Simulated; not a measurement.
# Ge2Zr2S2AuGd, PBE: a self-consistent calculation at fixed positions

Program: an electronic-structure code (development build), plane waves with its own PAW datasets. The cell is a stack of two films. It was generated, and needn't be a real material.

## Input

Lengths are in Å, energies in eV and positions fractional. Keys for the starting density, mixing and convergence are left out.

```yaml
crystal:
  lattice:
    - [3.657234, 0.041694, -0.098888]
    - [-0.041694, -3.618796, -0.035716]
    - [-0.327708, 0.118359, 12.296316]
  atoms:
    - { symbol: Ge, position: [0.760369, 0.989876, 0.344195] }
    - { symbol: Ge, position: [0.258843, 0.465451, 0.334089] }
    - { symbol: Zr, position: [0.322132, 0.01697, 0.520639] }
    - { symbol: Zr, position: [0.796426, 0.554308, 0.15981] }
    - { symbol: S, position: [0.22805, 0.007564, 0.089405] }
    - { symbol: S, position: [0.745421, 0.528239, 0.602236] }
    - { symbol: Au, position: [0.3959, 0.503692, 0.768879] }
    - { symbol: Gd, position: [0.911219, 0.982437, 0.903199] }
kpoints:
  mp_grid: { grid: [5, 5, 2], shift: [0.5, 0.0, 0.0] }
magnetization:
  spin_polarized: false
scf:
  occupations: { method: fermi_dirac }
  lower_state_search: "off"
hamiltonian:
  pseudopotentials: { kind: paw }
  xc: pbe
basis:
  ecutwfc: 420
```

## Result

- Free energy: -41243.0919 eV per cell, -5155.3865 eV per atom (its zero depends on the PAW datasets)
- Energy extrapolated to zero smearing: -41242.6264 eV per cell
- Valence electrons: 101
- k-points at the start of the run: 26
- Spin: not polarised

Electrons near each atom are the smooth valence density's integral over a sphere (radii in Å: Ge 1.40, Zr 1.40, S 1.32, Au 1.40, Gd 1.40). The spheres may overlap, only waves up to 11 Å⁻¹ are summed, and the values aren't ionic charges.

| Atom | Electrons |
|---|---|
| Ge 1 | 13.27 |
| Ge 2 | 13.27 |
| Zr 3 | 10.01 |
| Zr 4 | 10.12 |
| S 5 | 5.55 |
| S 6 | 5.46 |
| Au 7 | 17.88 |
| Gd 8 | 15.93 |

Long-wave Fourier components of the smooth valence density, as its integral over the cell times exp(-iG·r), in electrons:

| h k l | d, Å | Re | Im |
|---|---|---|---|
| 0 0 1 | 12.281 | -3.03 | -2.68 |
| 0 0 2 | 6.141 | -13.1 | 20.5 |
| 0 0 3 | 4.094 | -0.49 | -1.64 |
| 1 0 0 | 3.652 | -1.02 | -1.38 |
| 0 1 0 | 3.618 | -0.85 | 2.16 |
| 1 0 -1 | 3.554 | 4.86 | 15.2 |
| 0 1 -1 | 3.490 | 3.24 | 6.80 |
| 0 1 1 | 3.451 | 1.63 | -0.24 |
| 1 0 1 | 3.450 | 18.1 | 0.66 |
| 1 0 -2 | 3.216 | 9.49 | -3.38 |
| 0 1 -2 | 3.145 | 23.4 | -12.3 |
| 0 1 2 | 3.089 | 27.3 | 11.2 |
| 0 0 4 | 3.070 | -12.0 | -15.6 |
| 1 0 2 | 3.067 | 9.22 | 7.20 |

This state isn't known to be the ground state.
